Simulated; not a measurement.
# Si2Ni4, a composed functional: a self-consistent calculation at fixed positions

Program: an electronic-structure code (development build), plane waves with its own PAW datasets. The cell is strained, with displaced atoms. It was generated, and needn't be a real material.

## Input

Lengths are in Å, energies in eV and positions fractional. Keys for the starting density, mixing and convergence are left out.

```yaml
crystal:
  lattice:
    - [1.881124, 3.27796, -0.06347]
    - [-1.839407, 3.253875, -0.029639]
    - [-0.043638, -0.069339, 4.78382]
  atoms:
    - { symbol: Si, position: [0.344259, 0.329448, 0.731971] }
    - { symbol: Si, position: [0.634874, 0.74237, 0.279254] }
    - { symbol: Ni, position: [0.96588, 0.957682, 0.043954] }
    - { symbol: Ni, position: [0.043645, 0.950761, 0.511295] }
    - { symbol: Ni, position: [0.341715, 0.311437, 0.237917] }
    - { symbol: Ni, position: [0.724432, 0.624505, 0.714921] }
kpoints:
  mp_grid: { grid: [6, 6, 4], shift: [0.5, 0.0, 0.0] }
magnetization:
  spin_polarized: false
scf:
  occupations: { method: fermi_dirac }
  lower_state_search: "off"
hamiltonian:
  pseudopotentials: { kind: paw }
  xc: { exchange: pbe, correlation: pbe }
basis:
  ecutwfc: 420
```

## Result

- Free energy: -24630.2095 eV per cell, -4105.0349 eV per atom (its zero depends on the PAW datasets)
- Energy extrapolated to zero smearing: -24630.1659 eV per cell
- Valence electrons: 80
- k-points at the start of the run: 72
- Spin: not polarised

Electrons near each atom are the smooth valence density's integral over a sphere (radii in Å: Si 1.40, Ni 1.38). The spheres may overlap, only waves up to 11 Å⁻¹ are summed, and the values aren't ionic charges.

| Atom | Electrons |
|---|---|
| Si 1 | 4.45 |
| Si 2 | 5.23 |
| Ni 3 | 18.51 |
| Ni 4 | 18.71 |
| Ni 5 | 18.95 |
| Ni 6 | 18.84 |

Long-wave Fourier components of the smooth valence density, as its integral over the cell times exp(-iG·r), in electrons:

| h k l | d, Å | Re | Im |
|---|---|---|---|
| 0 0 1 | 4.782 | -3.58 | -3.56 |
| 1 1 0 | 3.265 | 8.71 | 7.46 |
| 1 0 0 | 3.250 | 15.8 | 1.18 |
| 0 1 0 | 3.215 | 11.1 | 5.07 |
| 1 1 -1 | 2.733 | -22.0 | 10.5 |
| 1 0 -1 | 2.726 | 20.9 | -0.09 |
| 0 1 1 | 2.670 | -17.3 | -10.7 |
| 0 1 -1 | 2.666 | 20.1 | 3.38 |
| 1 1 1 | 2.661 | 20.5 | 6.45 |
| 1 0 1 | 2.651 | -21.1 | 5.03 |
| 0 0 2 | 2.391 | -1.52 | -14.9 |
| 1 1 -2 | 1.956 | 28.9 | 6.36 |
| 1 0 -2 | 1.954 | 21.5 | 3.64 |
| 0 1 2 | 1.920 | 31.4 | 5.33 |

This state isn't known to be the ground state.
